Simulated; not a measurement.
# ThPd2Si2, PBE: a self-consistent calculation at fixed positions

Program: an electronic-structure code (development build), plane waves with its own PAW datasets. The cell is a known structure type with other elements put in, at an estimated volume. It was generated, and needn't be a real material.

## Input

Lengths are in Å, energies in eV and positions fractional. Keys for the starting density, mixing and convergence are left out.

```yaml
crystal:
  lattice:
    - [0.0, 4.214715, 0.0]
    - [4.214715, 0.0, 0.0]
    - [2.107358, 2.107358, -4.957565]
  atoms:
    - { symbol: Th, position: [0.0, 0.0, 0.0] }
    - { symbol: Pd, position: [0.75, 0.25, 0.5] }
    - { symbol: Pd, position: [0.25, 0.75, 0.5] }
    - { symbol: Si, position: [0.375, 0.375, 0.25] }
    - { symbol: Si, position: [0.625, 0.625, 0.75] }
kpoints:
  mp_grid: { grid: [5, 5, 4], shift: [0.5, 0.5, 0.5] }
magnetization:
  spin_polarized: false
scf:
  occupations: { method: gaussian, width: 0.0636 }
  lower_state_search: "off"
hamiltonian:
  pseudopotentials: { kind: paw }
  xc: pbe
basis:
  ecutwfc: 420
```

## Result

- Free energy: -28455.6227 eV per cell, -5691.1245 eV per atom (its zero depends on the PAW datasets)
- Energy extrapolated to zero smearing: -28455.6207 eV per cell
- Valence electrons: 56
- k-points at the start of the run: 30
- Spin: not polarised

Electrons near each atom are the smooth valence density's integral over a sphere (radii in Å: Th 1.40, Pd 1.40, Si 1.40). The spheres may overlap, only waves up to 11 Å⁻¹ are summed, and the values aren't ionic charges.

| Atom | Electrons |
|---|---|
| Th 1 | 8.50 |
| Pd 2 | 17.62 |
| Pd 3 | 17.62 |
| Si 4 | 3.71 |
| Si 5 | 3.71 |

Long-wave Fourier components of the smooth valence density, as its integral over the cell times exp(-iG·r), in electrons:

| h k l | d, Å | Re | Im |
|---|---|---|---|
| 0 0 1 | 4.958 | -22.7 | 0.00 |
| 0 1 0 | 3.879 | 3.14 | 0.00 |
| 0 1 1 | 3.879 | 3.13 | 0.00 |
| 1 0 0 | 3.879 | 3.14 | 0.00 |
| 1 0 1 | 3.879 | 3.13 | 0.00 |
| 1 1 1 | 2.980 | -17.4 | 0.00 |
| 1 -1 0 | 2.980 | -17.4 | 0.00 |
| 0 1 2 | 2.601 | 3.56 | 0.00 |
| 1 0 2 | 2.601 | 3.56 | 0.00 |
| 0 1 -1 | 2.601 | 3.56 | 0.00 |
| 1 0 -1 | 2.601 | 3.56 | 0.00 |
| 1 1 0 | 2.554 | 22.6 | 0.00 |
| 1 1 2 | 2.554 | 22.6 | 0.00 |
| 1 -1 1 | 2.554 | 22.6 | 0.00 |

This state isn't known to be the ground state.
